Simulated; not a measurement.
# NaBeAg3, PBE: a self-consistent calculation at fixed positions

Program: an electronic-structure code (development build), plane waves with its own PAW datasets. The cell is a known structure type with other elements put in, at an estimated volume. It was generated, and needn't be a real material.

## Input

Lengths are in Å, energies in eV and positions fractional. Keys for the starting density, mixing and convergence are left out.

```yaml
crystal:
  lattice:
    - [4.010524, 0.0, 0.0]
    - [0.0, 4.010524, 0.0]
    - [0.0, 0.0, 4.010524]
  atoms:
    - { symbol: Na, position: [0.5, 0.5, 0.5] }
    - { symbol: Be, position: [0.0, 0.0, 0.0] }
    - { symbol: Ag, position: [0.0, 0.0, 0.5] }
    - { symbol: Ag, position: [0.5, 0.0, 0.0] }
    - { symbol: Ag, position: [0.0, 0.5, 0.0] }
kpoints:
  mp_grid: { grid: [5, 5, 5], shift: [0.5, 0.5, 0.5] }
magnetization:
  spin_polarized: false
scf:
  occupations: { method: fermi_dirac }
  lower_state_search: "off"
hamiltonian:
  pseudopotentials: { kind: paw }
  xc: pbe
basis:
  ecutwfc: 420
```

## Result

- Free energy: -24346.7179 eV per cell, -4869.3436 eV per atom (its zero depends on the PAW datasets)
- Energy extrapolated to zero smearing: -24346.7023 eV per cell
- Valence electrons: 68
- k-points at the start of the run: 10
- Spin: not polarised

Electrons near each atom are the smooth valence density's integral over a sphere (radii in Å: Na 1.40, Be 1.31, Ag 1.40). The spheres may overlap, only waves up to 11 Å⁻¹ are summed, and the values aren't ionic charges.

| Atom | Electrons |
|---|---|
| Na 1 | 8.69 |
| Be 2 | 4.64 |
| Ag 3 | 18.57 |
| Ag 4 | 18.57 |
| Ag 5 | 18.57 |

Long-wave Fourier components of the smooth valence density, as its integral over the cell times exp(-iG·r), in electrons:

| h k l | d, Å | Re | Im |
|---|---|---|---|
| 0 0 1 | 4.011 | 8.58 | 0.00 |
| 0 1 0 | 4.011 | 8.58 | 0.00 |
| 1 0 0 | 4.011 | 8.58 | 0.00 |
| 0 1 1 | 2.836 | -4.99 | 0.00 |
| 0 1 -1 | 2.836 | -4.99 | 0.00 |
| 1 0 1 | 2.836 | -4.99 | 0.00 |
| 1 0 -1 | 2.836 | -4.99 | 0.00 |
| 1 1 0 | 2.836 | -4.99 | 0.00 |
| 1 -1 0 | 2.836 | -4.99 | 0.00 |
| 1 1 1 | 2.316 | -35.4 | 0.00 |
| 1 1 -1 | 2.316 | -35.4 | 0.00 |
| 1 -1 1 | 2.316 | -35.4 | 0.00 |
| 1 -1 -1 | 2.316 | -35.4 | 0.00 |
| 0 0 2 | 2.005 | 30.4 | 0.00 |

This state isn't known to be the ground state.
